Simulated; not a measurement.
# CaO2, r2SCAN: a self-consistent calculation at fixed positions

Program: an electronic-structure code (development build), plane waves with its own PAW datasets. The cell matches entry 1530292 of the Crystallography Open Database, at 0.998 times its volume per atom.

## Input

Lengths are in Å, energies in eV and positions fractional. Keys for the starting density, mixing and convergence are left out.

```yaml
crystal:
  lattice:
    - [-2.50288671, 2.50288671, 2.95750285]
    - [2.50288671, -2.50288671, 2.95750285]
    - [2.50288671, 2.50288671, -2.95750285]
  atoms:
    - { symbol: Ca, position: [0.5, 0.5, 0.0] }
    - { symbol: O, position: [0.11, 0.11, 0.0] }
    - { symbol: O, position: [0.89, 0.89, 0.0] }
kpoints:
  mp_grid: { grid: [5, 5, 5], shift: [0.5, 0.5, 0.5] }
magnetization:
  spin_polarized: false
scf:
  occupations: { method: fermi_dirac, width: 0.031 }
  lower_state_search: "off"
hamiltonian:
  pseudopotentials: { kind: paw }
  xc: r2scan
basis:
  ecutwfc: 500
```

## Result

- Free energy: -2956.5155 eV per cell, -985.5052 eV per atom (its zero depends on the PAW datasets)
- Energy extrapolated to zero smearing: -2956.5155 eV per cell
- Valence electrons: 22
- k-points at the start of the run: 18
- Spin: not polarised

Electrons near each atom are the smooth valence density's integral over a sphere (radii in Å: Ca 1.40, O 0.95). The spheres may overlap, only waves up to 11 Å⁻¹ are summed, and the values aren't ionic charges.

| Atom | Electrons |
|---|---|
| Ca 1 | 8.28 |
| O 2 | 5.92 |
| O 3 | 5.92 |

Long-wave Fourier components of the smooth valence density, as its integral over the cell times exp(-iG·r), in electrons:

| h k l | d, Å | Re | Im |
|---|---|---|---|
| 0 1 0 | 3.821 | 1.18 | 0.00 |
| 0 1 -1 | 3.821 | 1.18 | 0.00 |
| 1 0 0 | 3.821 | 1.18 | 0.00 |
| 1 0 -1 | 3.821 | 1.18 | 0.00 |
| 0 0 1 | 3.540 | 16.1 | 0.00 |
| 1 -1 0 | 3.540 | 16.1 | 0.00 |
| 1 1 -1 | 2.958 | 6.44 | 0.00 |
| 1 -1 1 | 2.503 | 12.3 | 0.00 |
| 1 -1 -1 | 2.503 | 12.3 | 0.00 |
| 0 2 -1 | 2.269 | 5.26 | 0.00 |
| 1 1 0 | 2.269 | 5.26 | 0.00 |
| 1 1 -2 | 2.269 | 5.26 | 0.00 |
| 2 0 -1 | 2.269 | 5.26 | 0.00 |
| 0 1 1 | 2.094 | 0.74 | 0.00 |

This state isn't known to be the ground state.
